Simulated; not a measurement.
# Nb2O6H2, LDA: a self-consistent calculation at fixed positions

Program: an electronic-structure code (development build), plane waves with its own PAW datasets. The cell is a known structure type with other elements put in, at an estimated volume. It was generated, and needn't be a real material.

## Input

Lengths are in Å, energies in eV and positions fractional. Keys for the starting density, mixing and convergence are left out.

```yaml
crystal:
  lattice:
    - [4.99345459, 0.0, 0.0]
    - [-2.4967278, 4.32446723, 0.0]
    - [-2.4967278, 1.44148539, 4.48206104]
  atoms:
    - { symbol: Nb, position: [0.0, 0.0, 0.0] }
    - { symbol: Nb, position: [0.5, 0.5, 0.5] }
    - { symbol: O, position: [0.1036, 0.306, 0.1581] }
    - { symbol: O, position: [0.694, 0.6395, 0.1581] }
    - { symbol: O, position: [0.3605, 0.8964, 0.1581] }
    - { symbol: O, position: [0.194, 0.3964, 0.6581] }
    - { symbol: O, position: [0.8605, 0.806, 0.6581] }
    - { symbol: O, position: [0.6036, 0.1395, 0.6581] }
    - { symbol: H, position: [0.225, 0.775, 0.675] }
    - { symbol: H, position: [0.725, 0.275, 0.175] }
kpoints:
  mp_grid: { grid: [5, 5, 4], shift: [0.0, 0.0, 0.0] }
magnetization:
  spin_polarized: false
scf:
  occupations: { method: fermi_dirac }
  lower_state_search: "off"
hamiltonian:
  pseudopotentials: { kind: paw }
  xc: lda
basis:
  ecutwfc: 420
```

## Result

- Free energy: -12249.1305 eV per cell, -1224.9131 eV per atom (its zero depends on the PAW datasets)
- Energy extrapolated to zero smearing: -12249.1305 eV per cell
- Valence electrons: 64
- k-points at the start of the run: 33
- Spin: not polarised

Electrons near each atom are the smooth valence density's integral over a sphere (radii in Å: Nb 1.40, O 0.95, H 0.66). The spheres may overlap, only waves up to 11 Å⁻¹ are summed, and the values aren't ionic charges.

| Atom | Electrons |
|---|---|
| Nb 1 | 12.57 |
| Nb 2 | 12.57 |
| O 3 | 5.74 |
| O 4 | 5.74 |
| O 5 | 5.74 |
| O 6 | 5.74 |
| O 7 | 5.74 |
| O 8 | 5.74 |
| H 9 | 0.32 |
| H 10 | 0.32 |

Long-wave Fourier components of the smooth valence density, as its integral over the cell times exp(-iG·r), in electrons:

| h k l | d, Å | Re | Im |
|---|---|---|---|
| 0 1 1 | 3.637 | 17.4 | 3.57 |
| 1 0 -1 | 3.637 | 17.4 | -3.57 |
| 1 -1 0 | 3.637 | 17.4 | 3.57 |
| 0 1 -1 | 2.654 | 8.37 | 0.35 |
| 1 0 1 | 2.654 | 8.37 | -0.35 |
| 1 -1 -2 | 2.654 | 8.37 | 0.35 |
| 1 1 0 | 2.497 | 0.54 | 0.00 |
| 1 -2 -1 | 2.497 | 0.54 | 0.00 |
| 2 -1 -1 | 2.497 | 0.54 | 0.00 |
| 0 0 2 | 2.241 | 0.51 | -19.5 |
| 1 1 1 | 2.181 | -13.6 | -8.90 |
| 1 1 -1 | 2.181 | 13.6 | -8.90 |
| 1 -2 0 | 2.181 | -13.6 | -8.90 |
| 1 -2 -2 | 2.181 | 13.6 | -8.90 |

This state isn't known to be the ground state.
